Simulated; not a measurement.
# Ru8Sc8Ge8, PBE: a self-consistent calculation at fixed positions

Program: an electronic-structure code (development build), plane waves with its own PAW datasets. The cell is a slab in vacuum. It was generated, and needn't be a real material.

## Input

Lengths are in Å, energies in eV and positions fractional. Keys for the starting density, mixing and convergence are left out.

```yaml
crystal:
  lattice:
    - [6.925678, 0.0, 0.0]
    - [0.218238, 3.995117, 0.0]
    - [0.0, 0.0, 21.697547]
  atoms:
    - { symbol: Ru, position: [0.339562, 0.213876, 0.269337] }
    - { symbol: Ru, position: [0.396157, 0.213948, 0.601493] }
    - { symbol: Ru, position: [0.130569, 0.649734, 0.098976] }
    - { symbol: Ru, position: [0.183363, 0.729323, 0.434904] }
    - { symbol: Ru, position: [0.85522, 0.230521, 0.132126] }
    - { symbol: Ru, position: [0.834837, 0.228794, 0.472047] }
    - { symbol: Ru, position: [0.677466, 0.762283, 0.312924] }
    - { symbol: Ru, position: [0.711106, 0.694874, 0.642484] }
    - { symbol: Sc, position: [0.02083, 0.210807, 0.019607] }
    - { symbol: Sc, position: [0.06482, 0.224355, 0.356063] }
    - { symbol: Sc, position: [0.503385, 0.725182, 0.188293] }
    - { symbol: Sc, position: [0.514753, 0.682372, 0.516769] }
    - { symbol: Sc, position: [0.495405, 0.272644, 0.044036] }
    - { symbol: Sc, position: [0.509907, 0.218956, 0.389979] }
    - { symbol: Sc, position: [0.007526, 0.690838, 0.225317] }
    - { symbol: Sc, position: [0.05247, 0.672131, 0.55929] }
    - { symbol: Ge, position: [0.234218, 0.238495, 0.15405] }
    - { symbol: Ge, position: [0.242533, 0.159688, 0.490184] }
    - { symbol: Ge, position: [0.305967, 0.714445, 0.316647] }
    - { symbol: Ge, position: [0.331552, 0.707226, 0.657332] }
    - { symbol: Ge, position: [0.723813, 0.256786, 0.242639] }
    - { symbol: Ge, position: [0.728459, 0.219748, 0.58282] }
    - { symbol: Ge, position: [0.765754, 0.685067, 0.084361] }
    - { symbol: Ge, position: [0.816861, 0.710475, 0.41483] }
kpoints:
  mp_grid: { grid: [3, 5, 1], shift: [0.5, 0.5, 0.0] }
magnetization:
  spin_polarized: false
scf:
  occupations: { method: fermi_dirac, width: 0.0905 }
  lower_state_search: "off"
hamiltonian:
  pseudopotentials: { kind: paw }
  xc: pbe
basis:
  ecutwfc: 420
```

## Result

- Free energy: -98481.5408 eV per cell, -4103.3975 eV per atom (its zero depends on the PAW datasets)
- Energy extrapolated to zero smearing: -98481.2982 eV per cell
- Valence electrons: 328
- k-points at the start of the run: 8
- Spin: not polarised

Electrons near each atom are the smooth valence density's integral over a sphere (radii in Å: Ru 1.40, Sc 1.40, Ge 1.40). The spheres may overlap, only waves up to 11 Å⁻¹ are summed, and the values aren't ionic charges.

| Atom | Electrons |
|---|---|
| Ru 1 | 15.56 |
| Ru 2 | 15.37 |
| Ru 3 | 15.48 |
| Ru 4 | 15.55 |
| Ru 5 | 15.53 |
| Ru 6 | 15.33 |
| Ru 7 | 15.31 |
| Ru 8 | 15.10 |
| Sc 9 | 9.55 |
| Sc 10 | 9.72 |
| Sc 11 | 9.61 |
| Sc 12 | 9.66 |
| Sc 13 | 9.34 |
| Sc 14 | 9.61 |
| Sc 15 | 9.55 |
| Sc 16 | 9.48 |
| Ge 17 | 13.56 |
| Ge 18 | 13.57 |
| Ge 19 | 13.71 |
| Ge 20 | 13.06 |
| Ge 21 | 13.25 |
| Ge 22 | 13.56 |
| Ge 23 | 13.56 |
| Ge 24 | 13.54 |

Long-wave Fourier components of the smooth valence density, as the integral over the cell of the density times exp(-iG·r), in electrons:

| h k l | d, Å | Re | Im |
|---|---|---|---|
| 0 0 1 | 21.698 | -76.9 | -108 |
| 0 0 2 | 10.849 | 23.4 | -62.1 |
| 0 0 3 | 7.232 | 3.61 | -3.08 |
| 1 0 0 | 6.915 | -4.69 | -0.18 |
| 1 0 1 | 6.589 | 17.6 | -10.7 |
| 1 0 -1 | 6.589 | 23.3 | 17.2 |
| 1 0 2 | 5.831 | 31.5 | 8.38 |
| 1 0 -2 | 5.831 | 16.5 | -0.70 |
| 0 0 4 | 5.424 | -28.4 | -17.8 |
| 1 0 3 | 4.998 | -28.1 | -36.3 |
| 1 0 -3 | 4.998 | -27.8 | 39.6 |
| 0 0 5 | 4.340 | -8.08 | -35.3 |
| 1 0 4 | 4.268 | 4.44 | 5.23 |
| 1 0 -4 | 4.268 | -5.92 | -18.8 |

This state isn't known to be the ground state.
